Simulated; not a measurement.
# Sb2Te2Se, r2SCAN: a self-consistent calculation at fixed positions

Program: an electronic-structure code (development build), plane waves with its own PAW datasets. The cell is strained, with displaced atoms. It was generated, and needn't be a real material.

## Input

Lengths are in Å, energies in eV and positions fractional. Keys for the starting density, mixing and convergence are left out.

```yaml
crystal:
  lattice:
    - [2.153878, 3.696446, -0.053263]
    - [-2.002132, 3.608836, -0.061499]
    - [-0.030956, -2.592971, 10.036512]
  atoms:
    - { symbol: Sb, position: [0.34517, 0.411054, 0.176427] }
    - { symbol: Sb, position: [0.610357, 0.635519, 0.80632] }
    - { symbol: Te, position: [0.820694, 0.717815, 0.350453] }
    - { symbol: Te, position: [0.275993, 0.154614, 0.606084] }
    - { symbol: Se, position: [0.018841, 0.978138, 0.032519] }
kpoints:
  mp_grid: { grid: [5, 5, 2], shift: [0.5, 0.0, 0.5] }
magnetization:
  spin_polarized: false
scf:
  occupations: { method: fermi_dirac }
  lower_state_search: "off"
hamiltonian:
  pseudopotentials: { kind: paw }
  xc: r2scan
basis:
  ecutwfc: 500
```

## Result

- Free energy: -32466.0620 eV per cell, -6493.2124 eV per atom (its zero depends on the PAW datasets)
- Energy extrapolated to zero smearing: -32466.0511 eV per cell
- Valence electrons: 78
- k-points at the start of the run: 25
- Spin: not polarised

Electrons near each atom are the smooth valence density's integral over a sphere (radii in Å: Sb 1.40, Te 1.40, Se 1.40). The spheres may overlap, only waves up to 11 Å⁻¹ are summed, and the values aren't ionic charges.

| Atom | Electrons |
|---|---|
| Sb 1 | 13.02 |
| Sb 2 | 12.82 |
| Te 3 | 14.11 |
| Te 4 | 13.96 |
| Se 5 | 15.02 |

Long-wave Fourier components of the smooth valence density, as the integral over the cell of the density times exp(-iG·r), in electrons:

| h k l | d, Å | Re | Im |
|---|---|---|---|
| 0 0 1 | 9.995 | 5.42 | -5.39 |
| 0 0 2 | 4.997 | -4.57 | -7.42 |
| 1 0 0 | 3.644 | 1.47 | -4.14 |
| 1 1 -1 | 3.636 | 2.58 | 3.39 |
| 1 0 -1 | 3.580 | 4.40 | 9.08 |
| 1 1 0 | 3.520 | -7.32 | -1.67 |
| 0 1 0 | 3.514 | 0.76 | 5.42 |
| 0 1 -1 | 3.466 | -0.27 | -1.77 |
| 0 0 3 | 3.332 | 5.82 | -3.56 |
| 1 1 -2 | 3.322 | 3.74 | 5.15 |
| 1 0 1 | 3.286 | 5.64 | -9.20 |
| 0 1 1 | 3.182 | 4.42 | 6.47 |
| 1 0 -2 | 3.151 | 45.1 | -6.76 |
| 0 1 -2 | 3.079 | 45.2 | 3.71 |

This state isn't known to be the ground state.
